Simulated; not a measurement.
# K2F7Br2, a composed functional: a self-consistent calculation at fixed positions

Program: an electronic-structure code (development build), plane waves with its own PAW datasets. The cell is a crystal's, with a point defect. It was generated, and needn't be a real material.

## Input

Lengths are in Å, energies in eV and positions fractional. Keys for the starting density, mixing and convergence are left out.

```yaml
crystal:
  lattice:
    - [0.107151, 6.097574, 0.037526]
    - [6.209512, 0.107151, 0.050114]
    - [3.113253, 3.068608, -5.538877]
  atoms:
    - { symbol: K, position: [0.241122, 0.237568, 0.509099] }
    - { symbol: K, position: [0.745555, 0.710329, 0.517485] }
    - { symbol: F, position: [0.802077, 0.264321, 0.727239] }
    - { symbol: F, position: [0.485107, 0.009759, 0.731404] }
    - { symbol: F, position: [0.933581, 0.776417, 0.747275] }
    - { symbol: F, position: [0.721747, 0.520484, 0.243834] }
    - { symbol: F, position: [0.244581, 0.720853, 0.214424] }
    - { symbol: F, position: [0.027785, 0.223468, 0.199617] }
    - { symbol: F, position: [0.571757, 0.050177, 0.223955] }
    - { symbol: Br, position: [0.486729, 0.987124, 0.988458] }
    - { symbol: Br, position: [0.999356, 0.495682, 0.001047] }
kpoints:
  mp_grid: { grid: [4, 4, 3], shift: [0.5, 0.5, 0.0] }
magnetization:
  spin_polarized: false
scf:
  occupations: { method: fermi_dirac }
  lower_state_search: "off"
hamiltonian:
  pseudopotentials: { kind: paw }
  xc:
    exchange: { pbe: { weight: 1.0, kappa: 0.842, mu: 0.196 } }
    correlation: pbe
basis:
  ecutwfc: 420
```

## Result

- Free energy: -14246.7711 eV per cell, -1295.1610 eV per atom (its zero depends on the PAW datasets)
- Energy extrapolated to zero smearing: -14246.7040 eV per cell
- Valence electrons: 81
- k-points at the start of the run: 24
- Spin: not polarised

Electrons near each atom are the smooth valence density's integral over a sphere (radii in Å: K 1.40, F 0.96, Br 1.40). The spheres may overlap, only waves up to 11 Å⁻¹ are summed, and the values aren't ionic charges.

| Atom | Electrons |
|---|---|
| K 1 | 7.84 |
| K 2 | 7.84 |
| F 3 | 6.65 |
| F 4 | 6.73 |
| F 5 | 6.66 |
| F 6 | 6.69 |
| F 7 | 6.70 |
| F 8 | 6.76 |
| F 9 | 6.62 |
| Br 10 | 6.74 |
| Br 11 | 6.84 |

Long-wave Fourier components of the smooth valence density, as its integral over the cell times exp(-iG·r), in electrons:

| h k l | d, Å | Re | Im |
|---|---|---|---|
| 0 0 1 | 5.582 | -1.23 | -4.47 |
| 0 1 0 | 5.461 | 5.31 | -1.62 |
| 0 1 1 | 5.388 | 0.12 | 8.04 |
| 1 0 0 | 5.376 | 1.61 | 9.71 |
| 1 0 1 | 5.323 | -5.37 | -0.15 |
| 1 1 1 | 4.426 | -4.89 | -4.07 |
| 1 -1 0 | 4.275 | -12.7 | -4.55 |
| 1 1 0 | 3.502 | -18.0 | -6.11 |
| 1 1 2 | 3.435 | -19.5 | -0.46 |
| 1 -1 1 | 3.398 | -11.8 | 3.54 |
| 1 -1 -1 | 3.390 | -23.2 | 3.04 |
| 0 1 -1 | 3.214 | 1.67 | -6.08 |
| 1 0 -1 | 3.193 | 6.91 | -3.96 |
| 0 1 2 | 3.169 | -8.53 | -1.61 |

This state isn't known to be the ground state.
